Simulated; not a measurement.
# Cu8Ce4, PBE: a self-consistent calculation at fixed positions

Program: an electronic-structure code (development build), plane waves with its own PAW datasets. The cell matches entry 2310301 of the Crystallography Open Database, at 1.016 times its volume per atom.

## Input

Lengths are in Å, energies in eV and positions fractional. Keys for the starting density, mixing and convergence are left out.

```yaml
crystal:
  lattice:
    - [0.0, 0.0, 7.57924523]
    - [4.45305787, 0.0, 0.0]
    - [0.0, 7.08669481, 0.0]
  atoms:
    - { symbol: Cu, position: [0.1648, 0.0, 0.051] }
    - { symbol: Cu, position: [0.6648, 0.5, 0.551] }
    - { symbol: Cu, position: [0.1648, 0.0, 0.449] }
    - { symbol: Cu, position: [0.6648, 0.5, 0.949] }
    - { symbol: Cu, position: [0.3352, 0.5, 0.449] }
    - { symbol: Cu, position: [0.8352, 0.0, 0.949] }
    - { symbol: Cu, position: [0.3352, 0.5, 0.051] }
    - { symbol: Cu, position: [0.8352, 0.0, 0.551] }
    - { symbol: Ce, position: [0.0377, 0.5, 0.75] }
    - { symbol: Ce, position: [0.5377, 0.0, 0.25] }
    - { symbol: Ce, position: [0.4623, 0.0, 0.75] }
    - { symbol: Ce, position: [0.9623, 0.5, 0.25] }
kpoints:
  mp_grid: { grid: [3, 4, 3], shift: [0.0, 0.5, 0.0] }
magnetization:
  spin_polarized: true
scf:
  occupations: { method: fermi_dirac, width: 0.0649 }
hamiltonian:
  pseudopotentials: { kind: paw }
  xc: pbe
basis:
  ecutwfc: 420
```

## Result

- Free energy: -79305.4989 eV per cell, -6608.7916 eV per atom (its zero depends on the PAW datasets)
- Energy extrapolated to zero smearing: -79305.2920 eV per cell
- Valence electrons: 200
- k-points at the start of the run: 8
- Spin: collinear
- Total spin moment of the cell: about 3.3 μB

Electrons near each atom are the smooth valence density's integral over a sphere (radii in Å: Cu 1.40, Ce 1.40). The spheres may overlap, only waves up to 11 Å⁻¹ are summed, and the values aren't ionic charges. The spin moments are the program's own, from other spheres that don't overlap.

| Atom | Electrons | Spin moment, μB |
|---|---|---|
| Cu 1 | 18.49 | 0.00 |
| Cu 2 | 18.49 | 0.00 |
| Cu 3 | 18.49 | 0.00 |
| Cu 4 | 18.49 | 0.00 |
| Cu 5 | 18.49 | 0.00 |
| Cu 6 | 18.49 | 0.00 |
| Cu 7 | 18.49 | 0.00 |
| Cu 8 | 18.49 | 0.00 |
| Ce 9 | 9.40 | 0.69 |
| Ce 10 | 9.40 | 0.69 |
| Ce 11 | 9.40 | 0.69 |
| Ce 12 | 9.40 | 0.69 |

Long-wave Fourier components of the smooth valence density, as its integral over the cell times exp(-iG·r), in electrons:

| h k l | d, Å | Re | Im |
|---|---|---|---|
| 1 0 1 | 5.176 | -29.5 | 0.00 |
| 1 0 -1 | 5.176 | 29.5 | 0.00 |
| 1 1 0 | 3.839 | 40.4 | 0.00 |
| 1 -1 0 | 3.839 | 40.4 | 0.00 |
| 2 0 0 | 3.790 | -38.6 | 0.00 |
| 0 0 2 | 3.543 | 76.7 | 0.00 |
| 2 1 1 | 2.673 | -36.9 | 0.00 |
| 2 1 -1 | 2.673 | 36.9 | 0.00 |
| 2 -1 1 | 2.673 | -36.9 | 0.00 |
| 2 -1 -1 | 2.673 | 36.9 | 0.00 |
| 1 1 2 | 2.604 | 57.8 | 0.00 |
| 1 1 -2 | 2.604 | 57.8 | 0.00 |
| 1 -1 2 | 2.604 | 57.8 | 0.00 |
| 1 -1 -2 | 2.604 | 57.8 | 0.00 |

This state isn't known to be the ground state. An open f shell has many self-consistent states, and a run often ends in a higher one.
